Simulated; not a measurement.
# Li4Na4O8, r2SCAN: a self-consistent calculation at fixed positions

Program: an electronic-structure code (development build), plane waves with its own PAW datasets. The cell is a known structure type with other elements put in, at an estimated volume. It was generated, and needn't be a real material.

## Input

Lengths are in Å, energies in eV and positions fractional. Keys for the starting density, mixing and convergence are left out.

```yaml
crystal:
  lattice:
    - [5.982079, 0.0, 0.0]
    - [0.0, 6.045614, 0.0]
    - [-2.924269, 0.0, 5.319222]
  atoms:
    - { symbol: Li, position: [0.25, 0.625, 0.0] }
    - { symbol: Li, position: [0.75, 0.125, 0.5] }
    - { symbol: Li, position: [0.75, 0.375, 0.0] }
    - { symbol: Li, position: [0.25, 0.875, 0.5] }
    - { symbol: Na, position: [0.25, 0.125, 0.0] }
    - { symbol: Na, position: [0.75, 0.625, 0.5] }
    - { symbol: Na, position: [0.75, 0.875, 0.0] }
    - { symbol: Na, position: [0.25, 0.375, 0.5] }
    - { symbol: O, position: [0.0, 0.15, 0.2] }
    - { symbol: O, position: [0.0, 0.65, 0.3] }
    - { symbol: O, position: [0.0, 0.85, 0.8] }
    - { symbol: O, position: [0.0, 0.35, 0.7] }
    - { symbol: O, position: [0.45, 0.1, 0.75] }
    - { symbol: O, position: [0.55, 0.6, 0.75] }
    - { symbol: O, position: [0.55, 0.9, 0.25] }
    - { symbol: O, position: [0.45, 0.4, 0.25] }
kpoints:
  mp_grid: { grid: [4, 3, 4], shift: [0.0, 0.0, 0.5] }
magnetization:
  spin_polarized: false
scf:
  occupations: { method: methfessel_paxton, width: 0.0134 }
  lower_state_search: "off"
hamiltonian:
  pseudopotentials: { kind: paw }
  xc: r2scan
basis:
  ecutwfc: 500
```

## Result

- Free energy: -11311.6281 eV per cell, -706.9768 eV per atom (its zero depends on the PAW datasets)
- Energy extrapolated to zero smearing: -11311.6281 eV per cell
- Valence electrons: 96
- k-points at the start of the run: 16
- Spin: not polarised

Electrons near each atom are the smooth valence density's integral over a sphere (radii in Å: Li 1.40, Na 1.40, O 0.95). The spheres may overlap, only waves up to 11 Å⁻¹ are summed, and the values aren't ionic charges.

| Atom | Electrons |
|---|---|
| Li 1 | 3.05 |
| Li 2 | 3.05 |
| Li 3 | 3.05 |
| Li 4 | 3.05 |
| Na 5 | 8.75 |
| Na 6 | 8.75 |
| Na 7 | 8.75 |
| Na 8 | 8.75 |
| O 9 | 5.40 |
| O 10 | 5.40 |
| O 11 | 5.40 |
| O 12 | 5.40 |
| O 13 | 5.41 |
| O 14 | 5.41 |
| O 15 | 5.41 |
| O 16 | 5.41 |

Long-wave Fourier components of the smooth valence density, as its integral over the cell times exp(-iG·r), in electrons:

| h k l | d, Å | Re | Im |
|---|---|---|---|
| 1 0 0 | 5.242 | 1.07 | 0.00 |
| 0 1 1 | 3.994 | 18.7 | 0.00 |
| 0 1 -1 | 3.994 | 18.7 | 0.00 |
| 1 1 0 | 3.961 | -18.7 | 0.00 |
| 1 -1 0 | 3.961 | 18.7 | 0.00 |
| 1 1 -1 | 3.936 | -1.42 | 0.00 |
| 1 -1 -1 | 3.936 | -1.42 | 0.00 |
| 1 0 -2 | 3.034 | 2.53 | 0.00 |
| 1 1 1 | 2.735 | 7.21 | 0.00 |
| 1 -1 1 | 2.735 | 7.21 | 0.00 |
| 1 1 -2 | 2.712 | -2.24 | 0.00 |
| 1 -1 -2 | 2.712 | 2.24 | 0.00 |
| 2 1 -1 | 2.681 | -2.20 | 0.00 |
| 2 -1 -1 | 2.681 | -2.20 | 0.00 |

This state isn't known to be the ground state.
